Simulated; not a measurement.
# F6OIr, r2SCAN: a self-consistent calculation at fixed positions

Program: an electronic-structure code (development build), plane waves with its own PAW datasets. The cell is a known structure type with other elements put in, then strained and with its atoms displaced. It was generated, and needn't be a real material.

## Input

Lengths are in Å, energies in eV and positions fractional. Keys for the starting density, mixing and convergence are left out.

```yaml
crystal:
  lattice:
    - [2.902341, 1.450239, 4.103158]
    - [-2.177654, 4.407047, -0.005844]
    - [-2.39574, 1.447473, 4.095114]
  atoms:
    - { symbol: F, position: [0.74365, 0.202514, 0.144276] }
    - { symbol: F, position: [0.259956, 0.749788, 0.894217] }
    - { symbol: F, position: [0.753038, 0.620906, 0.499185] }
    - { symbol: F, position: [0.255626, 0.407982, 0.459247] }
    - { symbol: O, position: [0.492719, 0.483994, 0.002037] }
    - { symbol: Ir, position: [0.991272, 0.001082, 0.998433] }
    - { symbol: F, position: [0.248994, 0.108508, 0.149869] }
    - { symbol: F, position: [0.751454, 0.900058, 0.885442] }
kpoints:
  mp_grid: { grid: [4, 4, 5], shift: [0.0, 0.5, 0.0] }
magnetization:
  spin_polarized: false
scf:
  occupations: { method: fermi_dirac }
  lower_state_search: "off"
hamiltonian:
  pseudopotentials: { kind: paw }
  xc: r2scan
basis:
  ecutwfc: 500
```

## Result

- Free energy: -17359.4714 eV per cell, -2169.9339 eV per atom (its zero depends on the PAW datasets)
- Energy extrapolated to zero smearing: -17359.3468 eV per cell
- Valence electrons: 65
- k-points at the start of the run: 40
- Spin: not polarised

Electrons near each atom are the smooth valence density's integral over a sphere (radii in Å: F 0.96, O 0.95, Ir 1.40). The spheres may overlap, only waves up to 11 Å⁻¹ are summed, and the values aren't ionic charges.

| Atom | Electrons |
|---|---|
| F 1 | 6.82 |
| F 2 | 6.69 |
| F 3 | 6.63 |
| F 4 | 6.57 |
| O 5 | 5.10 |
| Ir 6 | 17.02 |
| F 7 | 6.64 |
| F 8 | 6.81 |

Long-wave Fourier components of the smooth valence density, as its integral over the cell times exp(-iG·r), in electrons:

| h k l | d, Å | Re | Im |
|---|---|---|---|
| 1 0 0 | 4.461 | 7.00 | 0.45 |
| 0 1 0 | 4.157 | 9.25 | 0.36 |
| 1 0 1 | 4.100 | 5.05 | 0.35 |
| 0 1 1 | 4.048 | 9.55 | -0.40 |
| 0 0 1 | 3.724 | 20.5 | -3.36 |
| 1 -1 0 | 3.576 | 18.6 | 2.91 |
| 1 1 1 | 3.573 | 22.0 | 3.14 |
| 1 1 0 | 2.692 | 9.94 | 3.20 |
| 1 -1 -1 | 2.633 | 7.18 | 2.41 |
| 2 0 1 | 2.605 | 7.34 | 3.86 |
| 1 -1 1 | 2.529 | -0.87 | 1.23 |
| 1 1 2 | 2.478 | -1.06 | 1.43 |
| 0 2 1 | 2.457 | -3.09 | 0.03 |
| 1 0 -1 | 2.323 | 5.03 | 0.00 |

This state isn't known to be the ground state.
